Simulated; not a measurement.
# Pr3Mg3Pt3, revPBE: a self-consistent calculation at fixed positions

Program: an electronic-structure code (development build), plane waves with its own PAW datasets. The cell matches entry 7222778 of the Crystallography Open Database, at 1.008 times its volume per atom.

## Input

Lengths are in Å, energies in eV and positions fractional. Keys for the starting density, mixing and convergence are left out.

```yaml
crystal:
  lattice:
    - [7.54433, 0.0, 0.0]
    - [-3.772165, 6.533586, 0.0]
    - [0.0, 0.0, 4.13808]
  atoms:
    - { symbol: Pr, position: [0.5862, 0.0, 0.0] }
    - { symbol: Pr, position: [0.4138, 0.4138, 0.0] }
    - { symbol: Pr, position: [0.0, 0.5862, 0.0] }
    - { symbol: Mg, position: [0.2391, 0.0, 0.5] }
    - { symbol: Mg, position: [0.7609, 0.7609, 0.5] }
    - { symbol: Mg, position: [0.0, 0.2391, 0.5] }
    - { symbol: Pt, position: [0.0, 0.0, 0.0] }
    - { symbol: Pt, position: [0.6667, 0.3333, 0.5] }
    - { symbol: Pt, position: [0.3333, 0.6667, 0.5] }
kpoints:
  mp_grid: { grid: [3, 3, 4], shift: [0.0, 0.0, 0.5] }
magnetization:
  spin_polarized: false
scf:
  occupations: { method: fermi_dirac }
  lower_state_search: "off"
hamiltonian:
  pseudopotentials: { kind: paw }
  xc: revpbe
basis:
  ecutwfc: 420
```

## Result

- Free energy: -64207.3065 eV per cell, -7134.1452 eV per atom (its zero depends on the PAW datasets)
- Energy extrapolated to zero smearing: -64206.6303 eV per cell
- Valence electrons: 123
- k-points at the start of the run: 8
- Spin: not polarised

Electrons near each atom are the smooth valence density's integral over a sphere (radii in Å: Pr 1.40, Mg 1.40, Pt 1.40). The spheres may overlap, only waves up to 11 Å⁻¹ are summed, and the values aren't ionic charges.

| Atom | Electrons |
|---|---|
| Pr 1 | 10.43 |
| Pr 2 | 10.42 |
| Pr 3 | 10.43 |
| Mg 4 | 9.07 |
| Mg 5 | 9.07 |
| Mg 6 | 9.07 |
| Pt 7 | 17.04 |
| Pt 8 | 16.97 |
| Pt 9 | 16.97 |

Long-wave Fourier components of the smooth valence density, as its integral over the cell times exp(-iG·r), in electrons:

| h k l | d, Å | Re | Im |
|---|---|---|---|
| 0 1 0 | 6.534 | 2.79 | 0.00 |
| 1 0 0 | 6.534 | 2.79 | 0.00 |
| 1 -1 0 | 6.534 | 2.77 | 0.00 |
| 0 0 1 | 4.138 | -13.9 | 0.00 |
| 1 1 0 | 3.772 | 23.2 | -0.45 |
| 1 -2 0 | 3.772 | 23.2 | -0.45 |
| 2 -1 0 | 3.772 | 23.2 | 0.45 |
| 0 1 1 | 3.496 | 11.3 | 0.00 |
| 0 1 -1 | 3.496 | 11.3 | 0.00 |
| 1 0 1 | 3.496 | 11.3 | 0.00 |
| 1 0 -1 | 3.496 | 11.3 | 0.00 |
| 1 -1 1 | 3.496 | 11.3 | 0.00 |
| 1 -1 -1 | 3.496 | 11.3 | 0.00 |
| 0 2 0 | 3.267 | 4.92 | 0.00 |

This state isn't known to be the ground state.
